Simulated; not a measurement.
# Te4Ag6Rb2, a composed functional: a self-consistent calculation at fixed positions

Program: an electronic-structure code (development build), plane waves with its own PAW datasets. The cell is a crystal's, with a point defect. It was generated, and needn't be a real material.

## Input

Lengths are in Å, energies in eV and positions fractional. Keys for the starting density, mixing and convergence are left out.

```yaml
crystal:
  lattice:
    - [0.008089, 4.649109, 0.001913]
    - [8.877249, -2.309183, -0.044568]
    - [3.673144, 0.002791, -8.54714]
  atoms:
    - { symbol: Te, position: [0.694831, 0.390837, 0.523061] }
    - { symbol: Ag, position: [0.301064, 0.602706, 0.429539] }
    - { symbol: Te, position: [0.478895, 0.075298, 0.764132] }
    - { symbol: Te, position: [0.463245, 0.986687, 0.257835] }
    - { symbol: Te, position: [0.193399, 0.434687, 0.307203] }
    - { symbol: Ag, position: [0.718805, 0.590502, 0.687614] }
    - { symbol: Ag, position: [0.028396, 0.087993, 0.589778] }
    - { symbol: Ag, position: [0.994178, 0.856067, 0.440312] }
    - { symbol: Rb, position: [0.121409, 0.314493, 0.965754] }
    - { symbol: Rb, position: [0.859362, 0.746298, 0.046366] }
    - { symbol: Ag, position: [0.643196, 0.186248, 0.329166] }
    - { symbol: Ag, position: [0.404617, 0.849083, 0.608434] }
kpoints:
  mp_grid: { grid: [4, 3, 2], shift: [0.5, 0.0, 0.5] }
magnetization:
  spin_polarized: false
scf:
  occupations: { method: gaussian, width: 0.1561 }
  lower_state_search: "off"
hamiltonian:
  pseudopotentials: { kind: paw }
  xc:
    exchange: { pbe: { weight: 1.0, kappa: 0.647, mu: 0.2563 } }
    correlation: pbe
basis:
  ecutwfc: 420
```

## Result

- Free energy: -80275.3525 eV per cell, -6689.6127 eV per atom (its zero depends on the PAW datasets)
- Energy extrapolated to zero smearing: -80275.3296 eV per cell
- Valence electrons: 196
- k-points at the start of the run: 12
- Spin: not polarised

Electrons near each atom are the smooth valence density's integral over a sphere (radii in Å: Te 1.40, Ag 1.40, Rb 1.40). The spheres may overlap, only waves up to 11 Å⁻¹ are summed, and the values aren't ionic charges.

| Atom | Electrons |
|---|---|
| Te 1 | 14.14 |
| Ag 2 | 18.36 |
| Te 3 | 14.16 |
| Te 4 | 14.55 |
| Te 5 | 14.45 |
| Ag 6 | 18.02 |
| Ag 7 | 18.03 |
| Ag 8 | 18.25 |
| Rb 9 | 7.45 |
| Rb 10 | 7.45 |
| Ag 11 | 18.42 |
| Ag 12 | 18.06 |

Long-wave Fourier components of the smooth valence density, as its integral over the cell times exp(-iG·r), in electrons:

| h k l | d, Å | Re | Im |
|---|---|---|---|
| 0 0 1 | 8.529 | -81.4 | -4.84 |
| 0 1 0 | 8.142 | 14.0 | 3.16 |
| 0 1 1 | 7.596 | -12.9 | -5.42 |
| 0 1 -1 | 4.979 | 7.15 | -15.0 |
| 0 1 2 | 4.609 | 1.89 | 4.66 |
| 1 0 0 | 4.475 | -15.4 | -2.27 |
| 1 -1 0 | 4.466 | -18.1 | -7.84 |
| 0 2 1 | 4.425 | 3.25 | 2.48 |
| 0 0 2 | 4.264 | -0.06 | 2.25 |
| 1 0 1 | 4.153 | -11.0 | 0.75 |
| 1 -1 -1 | 4.149 | -10.9 | -16.4 |
| 0 2 0 | 4.071 | 17.6 | -7.25 |
| 0 2 2 | 3.798 | -26.0 | 23.2 |
| 1 0 -1 | 3.796 | 14.9 | 5.72 |

This state isn't known to be the ground state.
